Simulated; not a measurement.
# Ge2Os2Nd, PBE: a self-consistent calculation at fixed positions

Program: an electronic-structure code (development build), plane waves with its own PAW datasets. The cell is a known structure type with other elements put in, at an estimated volume. It was generated, and needn't be a real material.

## Input

Lengths are in Å, energies in eV and positions fractional. Keys for the starting density, mixing and convergence are left out.

```yaml
crystal:
  lattice:
    - [0.0, 4.231502, 0.0]
    - [4.231502, 0.0, 0.0]
    - [2.115751, 2.115751, -5.019872]
  atoms:
    - { symbol: Ge, position: [0.375, 0.375, 0.25] }
    - { symbol: Ge, position: [0.625, 0.625, 0.75] }
    - { symbol: Os, position: [0.75, 0.25, 0.5] }
    - { symbol: Os, position: [0.25, 0.75, 0.5] }
    - { symbol: Nd, position: [0.0, 0.0, 0.0] }
kpoints:
  mp_grid: { grid: [5, 5, 4], shift: [0.0, 0.0, 0.0] }
magnetization:
  spin_polarized: false
scf:
  occupations: { method: fermi_dirac }
  lower_state_search: "off"
hamiltonian:
  pseudopotentials: { kind: paw }
  xc: pbe
basis:
  ecutwfc: 420
```

## Result

- Free energy: -38690.4157 eV per cell, -7738.0831 eV per atom (its zero depends on the PAW datasets)
- Energy extrapolated to zero smearing: -38690.1446 eV per cell
- Valence electrons: 74
- k-points at the start of the run: 33
- Spin: not polarised

Electrons near each atom are the smooth valence density's integral over a sphere (radii in Å: Ge 1.40, Os 1.40, Nd 1.40). The spheres may overlap, only waves up to 11 Å⁻¹ are summed, and the values aren't ionic charges.

| Atom | Electrons |
|---|---|
| Ge 1 | 13.61 |
| Ge 2 | 13.61 |
| Os 3 | 15.04 |
| Os 4 | 15.04 |
| Nd 5 | 11.50 |

Long-wave Fourier components of the smooth valence density, as its integral over the cell times exp(-iG·r), in electrons:

| h k l | d, Å | Re | Im |
|---|---|---|---|
| 0 0 1 | 5.020 | -15.6 | 0.00 |
| 0 1 0 | 3.899 | -6.93 | 0.00 |
| 0 1 1 | 3.899 | -6.93 | 0.00 |
| 1 0 0 | 3.899 | -6.93 | 0.00 |
| 1 0 1 | 3.899 | -6.93 | 0.00 |
| 1 1 1 | 2.992 | 7.65 | 0.00 |
| 1 -1 0 | 2.992 | 7.65 | 0.00 |
| 0 1 2 | 2.625 | 18.0 | 0.00 |
| 0 1 -1 | 2.625 | 18.0 | 0.00 |
| 1 0 2 | 2.625 | 18.0 | 0.00 |
| 1 0 -1 | 2.625 | 18.0 | 0.00 |
| 1 1 0 | 2.570 | 20.3 | 0.00 |
| 1 1 2 | 2.570 | 20.3 | 0.00 |
| 1 -1 1 | 2.570 | 20.3 | 0.00 |

This state isn't known to be the ground state.
